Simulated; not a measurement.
# Br6Cs2Er, r2SCAN: a self-consistent calculation at fixed positions

Program: an electronic-structure code (development build), plane waves with its own PAW datasets. The cell is a known structure type with other elements put in, then strained and with its atoms displaced. It was generated, and needn't be a real material.

## Input

Lengths are in Å, energies in eV and positions fractional. Keys for the starting density, mixing and convergence are left out.

```yaml
crystal:
  lattice:
    - [0.008926, 5.372455, 5.522421]
    - [5.744944, -0.12836, 5.659707]
    - [5.704712, 5.469509, -0.088128]
  atoms:
    - { symbol: Br, position: [0.73903, 0.252087, 0.248074] }
    - { symbol: Br, position: [0.242449, 0.751702, 0.258263] }
    - { symbol: Br, position: [0.241647, 0.749316, 0.757579] }
    - { symbol: Br, position: [0.743902, 0.25766, 0.74891] }
    - { symbol: Br, position: [0.243971, 0.251162, 0.760664] }
    - { symbol: Br, position: [0.747037, 0.768714, 0.244721] }
    - { symbol: Cs, position: [0.241086, 0.247971, 0.25092] }
    - { symbol: Cs, position: [0.741405, 0.764573, 0.735591] }
    - { symbol: Er, position: [0.998049, 0.00061, 0.988481] }
kpoints:
  mp_grid: { grid: [3, 3, 3], shift: [0.0, 0.5, 0.5] }
magnetization:
  spin_polarized: false
scf:
  occupations: { method: fermi_dirac, width: 0.0258 }
  lower_state_search: standard
hamiltonian:
  pseudopotentials: { kind: paw }
  xc: r2scan
basis:
  ecutwfc: 500
```

## Result

- Free energy: -40241.2601 eV per cell, -4471.2511 eV per atom (its zero depends on the PAW datasets)
- Energy extrapolated to zero smearing: -40241.2318 eV per cell
- Valence electrons: 82
- k-points at the start of the run: 14
- Spin: not polarised

Electrons near each atom are the smooth valence density's integral over a sphere (radii in Å: Br 1.40, Cs 1.40, Er 1.40). The spheres may overlap, only waves up to 11 Å⁻¹ are summed, and the values aren't ionic charges.

| Atom | Electrons |
|---|---|
| Br 1 | 6.02 |
| Br 2 | 6.03 |
| Br 3 | 6.06 |
| Br 4 | 6.06 |
| Br 5 | 6.04 |
| Br 6 | 6.06 |
| Cs 7 | 6.67 |
| Cs 8 | 6.67 |
| Er 9 | 19.85 |

Long-wave Fourier components of the smooth valence density, as its integral over the cell times exp(-iG·r), in electrons:

| h k l | d, Å | Re | Im |
|---|---|---|---|
| 0 1 0 | 6.598 | 20.6 | -0.15 |
| 0 0 1 | 6.537 | 19.4 | 1.35 |
| 1 1 1 | 6.395 | 19.7 | 1.54 |
| 1 0 0 | 6.383 | 19.5 | 0.24 |
| 0 1 1 | 5.720 | 17.3 | 0.05 |
| 1 1 0 | 5.631 | 17.4 | 1.12 |
| 1 0 1 | 5.482 | 17.3 | 0.76 |
| 1 2 1 | 4.030 | 17.5 | 1.83 |
| 0 1 -1 | 4.010 | 17.4 | -1.48 |
| 1 0 -1 | 3.996 | 17.3 | -1.41 |
| 1 -1 0 | 3.968 | 17.3 | 0.73 |
| 1 1 2 | 3.947 | 17.0 | 3.00 |
| 2 1 1 | 3.851 | 16.8 | 3.27 |
| 0 2 1 | 3.457 | 15.4 | 0.96 |

This state isn't known to be the ground state.
